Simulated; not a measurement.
# SnTiPt, PBE with spin-orbit coupling: a self-consistent calculation at fixed positions

Program: an electronic-structure code (development build), plane waves with its own PAW datasets. The cell matches entry 1522660 of the Crystallography Open Database, at 1.044 times its volume per atom.

## Input

Lengths are in Å, energies in eV and positions fractional. Keys for the starting density, mixing and convergence are left out.

```yaml
crystal:
  lattice:
    - [0.0, 3.124625, 3.124625]
    - [3.124625, 0.0, 3.124625]
    - [3.124625, 3.124625, 0.0]
  atoms:
    - { symbol: Sn, position: [0.5, 0.5, 0.5] }
    - { symbol: Ti, position: [0.0, 0.0, 0.0] }
    - { symbol: Pt, position: [0.25, 0.25, 0.25] }
kpoints:
  mp_grid: { grid: [5, 5, 5], shift: [0.0, 0.0, 0.0] }
magnetization:
  noncollinear: true
  spin_orbit: true
scf:
  occupations: { method: fermi_dirac, width: 0.0243 }
hamiltonian:
  pseudopotentials: { kind: paw_fr }
  xc: pbe
basis:
  ecutwfc: 420
```

## Result

- Free energy: -21086.1828 eV per cell, -7028.7276 eV per atom (its zero depends on the PAW datasets)
- Energy extrapolated to zero smearing: -21086.1828 eV per cell
- Valence electrons: 44
- k-points at the start of the run: 10
- Spin: spinor wavefunctions, with every site's spin moment under 0.01 μB

Electrons near each atom are the smooth valence density's integral over a sphere (radii in Å: Sn 1.40, Ti 1.40, Pt 1.40). The spheres may overlap, only waves up to 11 Å⁻¹ are summed, and the values aren't ionic charges.

| Atom | Electrons |
|---|---|
| Sn 1 | 12.44 |
| Ti 2 | 10.79 |
| Pt 3 | 17.21 |

Long-wave Fourier components of the smooth valence density, as the integral over the cell of the density times exp(-iG·r), in electrons:

| h k l | d, Å | Re | Im |
|---|---|---|---|
| 0 0 1 | 3.608 | -1.15 | -12.6 |
| 0 1 0 | 3.608 | -1.15 | -12.6 |
| 1 0 0 | 3.608 | -1.15 | -12.6 |
| 1 1 1 | 3.608 | -1.15 | 12.6 |
| 0 1 1 | 3.125 | 4.65 | 0.00 |
| 1 0 1 | 3.125 | 4.65 | 0.00 |
| 1 1 0 | 3.125 | 4.65 | 0.00 |
| 0 1 -1 | 2.209 | 18.7 | 0.00 |
| 1 0 -1 | 2.209 | 18.7 | 0.00 |
| 1 1 2 | 2.209 | 18.7 | 0.00 |
| 1 -1 0 | 2.209 | 18.7 | 0.00 |
| 1 2 1 | 2.209 | 18.7 | 0.00 |
| 2 1 1 | 2.209 | 18.7 | 0.00 |
| 0 1 2 | 1.884 | -0.34 | 5.54 |

This state isn't known to be the ground state.
